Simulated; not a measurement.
# Te4K4Mn2, PBE: a self-consistent calculation at fixed positions

Program: an electronic-structure code (development build), plane waves with its own PAW datasets. The cell matches entry 1539897 of the Crystallography Open Database, at 1.019 times its volume per atom.

## Input

Lengths are in Å, energies in eV and positions fractional. Keys for the starting density, mixing and convergence are left out.

```yaml
crystal:
  lattice:
    - [0.0, 0.0, 6.917264]
    - [7.526161, 0.0, 0.0]
    - [3.76308, 7.09792, -3.458632]
  atoms:
    - { symbol: Te, position: [0.8911, 0.31, 0.7822] }
    - { symbol: Te, position: [0.1089, 0.69, 0.2178] }
    - { symbol: Te, position: [0.6089, 0.0922, 0.2178] }
    - { symbol: Te, position: [0.3911, 0.9078, 0.7822] }
    - { symbol: K, position: [0.1445, 0.1835, 0.289] }
    - { symbol: K, position: [0.8555, 0.8165, 0.711] }
    - { symbol: K, position: [0.3555, 0.4725, 0.711] }
    - { symbol: K, position: [0.6445, 0.5275, 0.289] }
    - { symbol: Mn, position: [0.25, 0.0, 0.0] }
    - { symbol: Mn, position: [0.75, 0.0, 0.0] }
kpoints:
  mp_grid: { grid: [3, 3, 3], shift: [0.0, 0.0, 0.0] }
magnetization:
  spin_polarized: false
scf:
  occupations: { method: fermi_dirac, width: 0.0282 }
  lower_state_search: "off"
hamiltonian:
  pseudopotentials: { kind: paw }
  xc: pbe
basis:
  ecutwfc: 420
```

## Result

- Free energy: -41871.6320 eV per cell, -4187.1632 eV per atom (its zero depends on the PAW datasets)
- Energy extrapolated to zero smearing: -41871.6113 eV per cell
- Valence electrons: 130
- k-points at the start of the run: 8
- Spin: not polarised

Electrons near each atom are the smooth valence density's integral over a sphere (radii in Å: Te 1.40, K 1.40, Mn 1.40). The spheres may overlap, only waves up to 11 Å⁻¹ are summed, and the values aren't ionic charges.

| Atom | Electrons |
|---|---|
| Te 1 | 14.12 |
| Te 2 | 14.12 |
| Te 3 | 14.12 |
| Te 4 | 14.12 |
| K 5 | 7.82 |
| K 6 | 7.82 |
| K 7 | 7.82 |
| K 8 | 7.82 |
| Mn 9 | 14.09 |
| Mn 10 | 14.09 |

Long-wave Fourier components of the smooth valence density, as its integral over the cell times exp(-iG·r), in electrons:

| h k l | d, Å | Re | Im |
|---|---|---|---|
| 0 0 1 | 7.098 | 31.9 | 0.00 |
| 0 1 0 | 6.649 | 32.0 | 0.00 |
| 0 1 1 | 6.649 | 32.0 | 0.00 |
| 1 1 1 | 4.138 | 22.6 | 0.00 |
| 1 1 -1 | 4.138 | -22.6 | 0.00 |
| 1 -1 0 | 4.138 | -22.6 | 0.00 |
| 1 -1 -2 | 4.138 | 22.6 | 0.00 |
| 0 1 2 | 4.006 | 27.9 | 0.00 |
| 0 1 -1 | 4.006 | 27.9 | 0.00 |
| 0 2 1 | 3.763 | -26.7 | 0.00 |
| 0 0 2 | 3.549 | -37.2 | 0.00 |
| 2 0 -1 | 3.459 | 42.4 | 0.00 |
| 0 2 0 | 3.325 | 18.1 | 0.00 |
| 0 2 2 | 3.325 | 18.1 | 0.00 |

This state isn't known to be the ground state.
